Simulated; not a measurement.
# Ti12Ge24, a composed functional: a self-consistent calculation at fixed positions

Program: an electronic-structure code (development build), plane waves with its own PAW datasets. The cell is a slab in vacuum. It was generated, and needn't be a real material.

## Input

Lengths are in Å, energies in eV and positions fractional. Keys for the starting density, mixing and convergence are left out.

```yaml
crystal:
  lattice:
    - [5.197413, 0.0, 0.0]
    - [1.564977, -5.020556, 0.0]
    - [0.0, 0.0, 32.669664]
  atoms:
    - { symbol: Ti, position: [0.851574, 0.790646, 0.064082] }
    - { symbol: Ti, position: [0.467557, 0.37132, 0.177458] }
    - { symbol: Ti, position: [0.082617, 0.969461, 0.311838] }
    - { symbol: Ti, position: [0.660167, 0.572029, 0.422785] }
    - { symbol: Ti, position: [0.31992, 0.184291, 0.541124] }
    - { symbol: Ti, position: [0.952357, 0.727176, 0.667404] }
    - { symbol: Ti, position: [0.168538, 0.120016, 0.096547] }
    - { symbol: Ti, position: [0.839178, 0.788773, 0.223394] }
    - { symbol: Ti, position: [0.484865, 0.373075, 0.338009] }
    - { symbol: Ti, position: [0.092132, 0.91589, 0.4568] }
    - { symbol: Ti, position: [0.736373, 0.499249, 0.582505] }
    - { symbol: Ti, position: [0.344974, 0.112059, 0.703864] }
    - { symbol: Ge, position: [0.636636, 0.328245, 0.105217] }
    - { symbol: Ge, position: [0.254436, 0.87266, 0.23012] }
    - { symbol: Ge, position: [0.906755, 0.487009, 0.343049] }
    - { symbol: Ge, position: [0.566255, 0.067924, 0.470584] }
    - { symbol: Ge, position: [0.247641, 0.639234, 0.592632] }
    - { symbol: Ge, position: [0.77995, 0.231211, 0.705339] }
    - { symbol: Ge, position: [0.927335, 0.22844, 0.02559] }
    - { symbol: Ge, position: [0.518394, 0.834598, 0.152121] }
    - { symbol: Ge, position: [0.238926, 0.369812, 0.26211] }
    - { symbol: Ge, position: [0.846627, 0.02661, 0.383968] }
    - { symbol: Ge, position: [0.428698, 0.569137, 0.505362] }
    - { symbol: Ge, position: [0.157756, 0.114842, 0.624605] }
    - { symbol: Ge, position: [0.296656, 0.619048, 0.056885] }
    - { symbol: Ge, position: [0.005093, 0.173968, 0.176445] }
    - { symbol: Ge, position: [0.606044, 0.769166, 0.303591] }
    - { symbol: Ge, position: [0.230078, 0.443673, 0.41874] }
    - { symbol: Ge, position: [0.865849, 0.992324, 0.537143] }
    - { symbol: Ge, position: [0.461192, 0.595398, 0.662461] }
    - { symbol: Ge, position: [0.464416, 0.077375, 0.008791] }
    - { symbol: Ge, position: [0.056323, 0.729399, 0.12974] }
    - { symbol: Ge, position: [0.660186, 0.287276, 0.254058] }
    - { symbol: Ge, position: [0.356959, 0.891667, 0.376203] }
    - { symbol: Ge, position: [0.930931, 0.489976, 0.499712] }
    - { symbol: Ge, position: [0.587737, 0.080212, 0.618681] }
kpoints:
  mp_grid: { grid: [4, 4, 1], shift: [0.5, 0.0, 0.0] }
magnetization:
  spin_polarized: false
scf:
  occupations: { method: fermi_dirac }
  lower_state_search: "off"
hamiltonian:
  pseudopotentials: { kind: paw }
  xc:
    exchange: { pbe: { weight: 1.0, kappa: 1.019, mu: 0.2742 } }
    correlation: lyp
basis:
  ecutwfc: 420
```

## Result

- Free energy: -133989.9467 eV per cell, -3721.9430 eV per atom (its zero depends on the PAW datasets)
- Energy extrapolated to zero smearing: -133989.5401 eV per cell
- Valence electrons: 480
- k-points at the start of the run: 8
- Spin: not polarised

Electrons near each atom are the smooth valence density's integral over a sphere (radii in Å: Ti 1.40, Ge 1.40). The spheres may overlap, only waves up to 11 Å⁻¹ are summed, and the values aren't ionic charges.

| Atom | Electrons |
|---|---|
| Ti 1 | 11.11 |
| Ti 2 | 10.92 |
| Ti 3 | 10.92 |
| Ti 4 | 10.91 |
| Ti 5 | 10.97 |
| Ti 6 | 10.73 |
| Ti 7 | 11.00 |
| Ti 8 | 10.86 |
| Ti 9 | 10.97 |
| Ti 10 | 10.91 |
| Ti 11 | 10.79 |
| Ti 12 | 10.66 |
| Ge 13 | 13.06 |
| Ge 14 | 13.16 |
| Ge 15 | 13.27 |
| Ge 16 | 13.09 |
| Ge 17 | 13.15 |
| Ge 18 | 12.96 |
| Ge 19 | 12.78 |
| Ge 20 | 13.02 |
| Ge 21 | 13.24 |
| Ge 22 | 13.04 |
| Ge 23 | 13.11 |
| Ge 24 | 13.24 |
| Ge 25 | 13.15 |
| Ge 26 | 13.09 |
| Ge 27 | 13.25 |
| Ge 28 | 12.99 |
| Ge 29 | 12.95 |
| Ge 30 | 13.14 |
| Ge 31 | 12.63 |
| Ge 32 | 13.20 |
| Ge 33 | 13.33 |
| Ge 34 | 13.22 |
| Ge 35 | 13.05 |
| Ge 36 | 13.18 |

Long-wave Fourier components of the smooth valence density, as its integral over the cell times exp(-iG·r), in electrons:

| h k l | d, Å | Re | Im |
|---|---|---|---|
| 0 0 1 | 32.670 | -103 | -123 |
| 0 0 2 | 16.335 | 17.7 | -98.6 |
| 0 0 3 | 10.890 | 34.3 | -18.1 |
| 0 0 4 | 8.167 | -16.6 | -6.31 |
| 0 0 5 | 6.534 | -15.2 | -30.4 |
| 0 0 6 | 5.445 | 22.1 | -20.8 |
| 0 1 0 | 5.021 | 15.6 | -14.0 |
| 0 1 1 | 4.962 | 25.6 | -5.10 |
| 0 1 -1 | 4.962 | -0.60 | -7.73 |
| 1 0 0 | 4.962 | -14.2 | -8.63 |
| 1 0 1 | 4.906 | 6.58 | -4.90 |
| 1 0 -1 | 4.906 | 12.9 | 2.60 |
| 0 1 2 | 4.799 | -8.92 | -7.98 |
| 0 1 -2 | 4.799 | 3.93 | 9.37 |

This state isn't known to be the ground state.
